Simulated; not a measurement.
# Cu6P4, PBE: a self-consistent calculation at fixed positions

Program: an electronic-structure code (development build), plane waves with its own PAW datasets. The cell is a known structure type with other elements put in, at an estimated volume. It was generated, and needn't be a real material.

## Input

Lengths are in Å, energies in eV and positions fractional. Keys for the starting density, mixing and convergence are left out.

```yaml
crystal:
  lattice:
    - [5.546129, 0.0, 0.0]
    - [0.0, 5.546129, 0.0]
    - [0.0, 0.0, 5.546129]
  atoms:
    - { symbol: Cu, position: [0.0, 0.5, 0.5] }
    - { symbol: Cu, position: [0.0, 0.5, 0.0] }
    - { symbol: Cu, position: [0.5, 0.0, 0.5] }
    - { symbol: Cu, position: [0.0, 0.0, 0.5] }
    - { symbol: Cu, position: [0.5, 0.0, 0.0] }
    - { symbol: Cu, position: [0.5, 0.5, 0.0] }
    - { symbol: P, position: [0.25, 0.25, 0.25] }
    - { symbol: P, position: [0.25, 0.75, 0.75] }
    - { symbol: P, position: [0.75, 0.75, 0.25] }
    - { symbol: P, position: [0.75, 0.25, 0.75] }
kpoints:
  mp_grid: { grid: [3, 3, 3], shift: [0.0, 0.0, 0.0] }
magnetization:
  spin_polarized: false
scf:
  occupations: { method: methfessel_paxton, width: 0.157 }
  lower_state_search: "off"
hamiltonian:
  pseudopotentials: { kind: paw }
  xc: pbe
basis:
  ecutwfc: 420
```

## Result

- Free energy: -42772.4950 eV per cell, -4277.2495 eV per atom (its zero depends on the PAW datasets)
- Energy extrapolated to zero smearing: -42772.4858 eV per cell
- Valence electrons: 134
- k-points at the start of the run: 4
- Spin: not polarised

Electrons near each atom are the smooth valence density's integral over a sphere (radii in Å: Cu 1.40, P 1.39). The spheres may overlap, only waves up to 11 Å⁻¹ are summed, and the values aren't ionic charges.

| Atom | Electrons |
|---|---|
| Cu 1 | 18.60 |
| Cu 2 | 18.60 |
| Cu 3 | 18.60 |
| Cu 4 | 18.60 |
| Cu 5 | 18.60 |
| Cu 6 | 18.60 |
| P 7 | 4.53 |
| P 8 | 4.53 |
| P 9 | 4.53 |
| P 10 | 4.53 |

Long-wave Fourier components of the smooth valence density, as its integral over the cell times exp(-iG·r), in electrons:

| h k l | d, Å | Re | Im |
|---|---|---|---|
| 0 1 1 | 3.922 | -32.0 | 0.00 |
| 0 1 -1 | 3.922 | -32.0 | 0.00 |
| 1 0 1 | 3.922 | -32.0 | 0.00 |
| 1 0 -1 | 3.922 | -32.0 | 0.00 |
| 1 1 0 | 3.922 | -32.0 | 0.00 |
| 1 -1 0 | 3.922 | -32.0 | 0.00 |
| 1 1 1 | 3.202 | 0.00 | 7.88 |
| 1 1 -1 | 3.202 | 0.00 | -7.88 |
| 1 -1 1 | 3.202 | 0.00 | -7.88 |
| 1 -1 -1 | 3.202 | 0.00 | 7.88 |
| 0 0 2 | 2.773 | 78.2 | 0.00 |
| 0 2 0 | 2.773 | 78.2 | 0.00 |
| 2 0 0 | 2.773 | 78.2 | 0.00 |
| 1 1 2 | 2.264 | -24.8 | 0.00 |

This state isn't known to be the ground state.
